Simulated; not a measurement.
# Sr2Ni2O3, a composed functional: a self-consistent calculation at fixed positions

Program: an electronic-structure code (development build), plane waves with its own PAW datasets. The cell is a crystal's, with a point defect. It was generated, and needn't be a real material.

## Input

Lengths are in Å, energies in eV and positions fractional. Keys for the starting density, mixing and convergence are left out.

```yaml
crystal:
  lattice:
    - [3.566831, 0.008296, 0.007723]
    - [1.764462, -8.187924, -0.018267]
    - [-0.008443, -0.010589, -3.92877]
  atoms:
    - { symbol: Sr, position: [0.317674, 0.344168, 0.749637] }
    - { symbol: Sr, position: [0.644698, 0.65788, 0.26418] }
    - { symbol: Ni, position: [0.091441, 0.877817, 0.732944] }
    - { symbol: Ni, position: [0.899098, 0.097434, 0.203257] }
    - { symbol: O, position: [0.963855, 0.10212, 0.752044] }
    - { symbol: O, position: [0.091748, 0.894599, 0.212702] }
    - { symbol: O, position: [0.797831, 0.343533, 0.276617] }
kpoints:
  mp_grid: { grid: [5, 3, 5], shift: [0.0, 0.0, 0.0] }
magnetization:
  spin_polarized: false
scf:
  occupations: { method: gaussian, width: 0.0421 }
  lower_state_search: "off"
hamiltonian:
  pseudopotentials: { kind: paw }
  xc: { exchange: b88, correlation: pbe }
basis:
  ecutwfc: 420
```

## Result

- Free energy: -20517.4389 eV per cell, -2931.0627 eV per atom (its zero depends on the PAW datasets)
- Energy extrapolated to zero smearing: -20517.4363 eV per cell
- Valence electrons: 74
- k-points at the start of the run: 38
- Spin: not polarised

Electrons near each atom are the smooth valence density's integral over a sphere (radii in Å: Sr 1.40, Ni 1.38, O 0.95). The spheres may overlap, only waves up to 11 Å⁻¹ are summed, and the values aren't ionic charges.

| Atom | Electrons |
|---|---|
| Sr 1 | 8.08 |
| Sr 2 | 8.12 |
| Ni 3 | 18.03 |
| Ni 4 | 18.61 |
| O 5 | 5.71 |
| O 6 | 5.75 |
| O 7 | 5.60 |

Long-wave Fourier components of the smooth valence density, as its integral over the cell times exp(-iG·r), in electrons:

| h k l | d, Å | Re | Im |
|---|---|---|---|
| 0 1 0 | 8.192 | 22.9 | -2.62 |
| 0 2 0 | 4.096 | 1.29 | 5.89 |
| 0 0 1 | 3.929 | 2.57 | -4.18 |
| 0 1 1 | 3.550 | -3.16 | -0.70 |
| 0 1 -1 | 3.535 | 11.2 | -4.41 |
| 1 0 0 | 3.489 | 28.2 | 3.13 |
| 1 1 0 | 3.482 | 36.2 | -2.80 |
| 1 -1 0 | 2.993 | 16.4 | -1.35 |
| 1 2 0 | 2.980 | 28.7 | 3.30 |
| 0 2 1 | 2.843 | -18.8 | -6.50 |
| 0 2 -1 | 2.828 | 22.6 | -2.39 |
| 0 3 0 | 2.731 | -2.85 | -4.19 |
| 1 0 -1 | 2.615 | -18.8 | 0.37 |
| 1 1 -1 | 2.610 | 13.3 | 3.94 |

This state isn't known to be the ground state.
